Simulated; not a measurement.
# Ca2Cr2F8, r2SCAN: a self-consistent calculation at fixed positions

Program: an electronic-structure code (development build), plane waves with its own PAW datasets. The cell is a known structure type with other elements put in, at an estimated volume. It was generated, and needn't be a real material.

## Input

Lengths are in Å, energies in eV and positions fractional. Keys for the starting density, mixing and convergence are left out.

```yaml
crystal:
  lattice:
    - [-3.769727, 3.769727, 3.296561]
    - [3.769727, -3.769727, 3.296561]
    - [3.769727, 3.769727, -3.296561]
  atoms:
    - { symbol: Ca, position: [0.0, 0.0, 0.0] }
    - { symbol: Ca, position: [0.75, 0.25, 0.5] }
    - { symbol: Cr, position: [0.5, 0.5, 0.0] }
    - { symbol: Cr, position: [0.25, 0.75, 0.5] }
    - { symbol: F, position: [0.51, 0.34, 0.17] }
    - { symbol: F, position: [0.09, 0.42, 0.33] }
    - { symbol: F, position: [0.17, 0.34, 0.83] }
    - { symbol: F, position: [0.09, 0.76, 0.67] }
    - { symbol: F, position: [0.24, 0.91, 0.33] }
    - { symbol: F, position: [0.66, 0.49, 0.83] }
    - { symbol: F, position: [0.58, 0.91, 0.67] }
    - { symbol: F, position: [0.66, 0.83, 0.17] }
kpoints:
  mp_grid: { grid: [4, 4, 4], shift: [0.0, 0.0, 0.0] }
magnetization:
  spin_polarized: false
scf:
  occupations: { method: fermi_dirac, width: 0.0159 }
  lower_state_search: "off"
hamiltonian:
  pseudopotentials: { kind: paw }
  xc: r2scan
basis:
  ecutwfc: 500
```

## Result

- Free energy: -16889.6212 eV per cell, -1407.4684 eV per atom (its zero depends on the PAW datasets)
- Energy extrapolated to zero smearing: -16889.6203 eV per cell
- Valence electrons: 104
- k-points at the start of the run: 13
- Spin: not polarised

Electrons near each atom are the smooth valence density's integral over a sphere (radii in Å: Ca 1.40, Cr 1.40, F 0.96). The spheres may overlap, only waves up to 11 Å⁻¹ are summed, and the values aren't ionic charges.

| Atom | Electrons |
|---|---|
| Ca 1 | 8.28 |
| Ca 2 | 8.28 |
| Cr 3 | 17.04 |
| Cr 4 | 17.04 |
| F 5 | 6.87 |
| F 6 | 6.87 |
| F 7 | 6.87 |
| F 8 | 6.87 |
| F 9 | 6.87 |
| F 10 | 6.87 |
| F 11 | 6.87 |
| F 12 | 6.87 |

Long-wave Fourier components of the smooth valence density, as its integral over the cell times exp(-iG·r), in electrons:

| h k l | d, Å | Re | Im |
|---|---|---|---|
| 0 1 0 | 4.963 | -8.82 | 8.82 |
| 0 1 -1 | 4.963 | -8.82 | -8.82 |
| 1 0 0 | 4.963 | -8.82 | -8.82 |
| 1 0 -1 | 4.963 | -8.82 | 8.82 |
| 1 -1 -1 | 3.770 | 45.4 | 0.00 |
| 1 -1 1 | 3.770 | 45.4 | 0.00 |
| 0 1 1 | 3.002 | -13.0 | -13.0 |
| 1 -2 0 | 3.002 | -13.0 | 13.0 |
| 1 -2 1 | 3.002 | -13.0 | -13.0 |
| 2 -1 -1 | 3.002 | -13.0 | -13.0 |
| 0 1 -2 | 3.002 | -13.0 | 13.0 |
| 1 0 1 | 3.002 | -13.0 | 13.0 |
| 1 0 -2 | 3.002 | -13.0 | -13.0 |
| 2 -1 0 | 3.002 | -13.0 | 13.0 |

This state isn't known to be the ground state.
